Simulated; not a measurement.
# Cu2Ho4Ga2, r2SCAN +U: a self-consistent calculation at fixed positions

Program: an electronic-structure code (development build), plane waves with its own PAW datasets. The cell is a known structure type with other elements put in, at an estimated volume. It was generated, and needn't be a real material.

## Input

Lengths are in Å, energies in eV and positions fractional. Keys for the starting density, mixing and convergence are left out.

```yaml
crystal:
  lattice:
    - [0.0, 5.63566227, 0.0]
    - [5.63566227, 0.0, 0.0]
    - [2.81783163, 2.81783163, -5.59899394]
  atoms:
    - { symbol: Cu, position: [0.0, 0.0, 0.0], spin: 1.0 }
    - { symbol: Cu, position: [0.75, 0.25, 0.5], spin: 1.0 }
    - { symbol: Ho, position: [0.375, 0.375, 0.75], spin: 4.0 }
    - { symbol: Ho, position: [0.625, 0.125, 0.25], spin: 4.0 }
    - { symbol: Ho, position: [0.875, 0.875, 0.75], spin: 4.0 }
    - { symbol: Ho, position: [0.125, 0.625, 0.25], spin: 4.0 }
    - { symbol: Ga, position: [0.5, 0.5, 0.0] }
    - { symbol: Ga, position: [0.25, 0.75, 0.5] }
kpoints:
  mp_grid: { grid: [4, 4, 3], shift: [0.0, 0.0, 0.0] }
magnetization:
  spin_polarized: true
scf:
  occupations: { method: fermi_dirac }
hamiltonian:
  pseudopotentials: { kind: paw }
  xc: r2scan
  hubbard:
    projectors: atomic
    sites:
      - { species: Cu, l: d, u_eff: 1.59 }
      - { species: Ho, l: f, u_eff: 6.64 }
basis:
  ecutwfc: 500
```

## Result

- Free energy: -66160.5760 eV per cell, -8270.0720 eV per atom (its zero depends on the PAW datasets)
- Energy extrapolated to zero smearing: -66160.4715 eV per cell
- Valence electrons: 148
- k-points at the start of the run: 17
- Spin: collinear
- Total spin moment of the cell: about 17.5 μB

Electrons near each atom are the smooth valence density's integral over a sphere (radii in Å: Cu 1.40, Ho 1.40, Ga 1.40). The spheres may overlap, only waves up to 11 Å⁻¹ are summed, and the values aren't ionic charges. The spin moments are the program's own, from other spheres that don't overlap.

| Atom | Electrons | Spin moment, μB |
|---|---|---|
| Cu 1 | 18.93 | 0.00 |
| Cu 2 | 18.93 | 0.00 |
| Ho 3 | 19.15 | 4.08 |
| Ho 4 | 19.15 | 4.08 |
| Ho 5 | 19.15 | 4.08 |
| Ho 6 | 19.15 | 4.08 |
| Ga 7 | 12.70 | 0.09 |
| Ga 8 | 12.70 | 0.09 |

Long-wave Fourier components of the smooth valence density, as its integral over the cell times exp(-iG·r), in electrons:

| h k l | d, Å | Re | Im |
|---|---|---|---|
| 0 1 0 | 5.034 | 5.81 | -5.81 |
| 0 1 1 | 5.034 | 5.81 | 5.82 |
| 1 0 0 | 5.034 | 5.81 | 5.81 |
| 1 0 1 | 5.034 | 5.82 | -5.81 |
| 1 1 2 | 3.247 | 49.4 | -56.2 |
| 1 1 0 | 3.247 | 49.4 | 56.2 |
| 1 -1 1 | 3.247 | 49.4 | 56.2 |
| 1 -1 -1 | 3.247 | 49.4 | -56.2 |
| 0 1 2 | 3.112 | 5.47 | -5.47 |
| 0 1 -1 | 3.112 | 5.47 | 5.47 |
| 1 0 2 | 3.112 | 5.47 | 5.47 |
| 1 0 -1 | 3.112 | 5.47 | -5.47 |
| 0 2 1 | 2.818 | -5.41 | 0.00 |
| 2 0 1 | 2.818 | -5.41 | 0.00 |

This state isn't known to be the ground state. An open f shell has many self-consistent states, and a run often ends in a higher one.
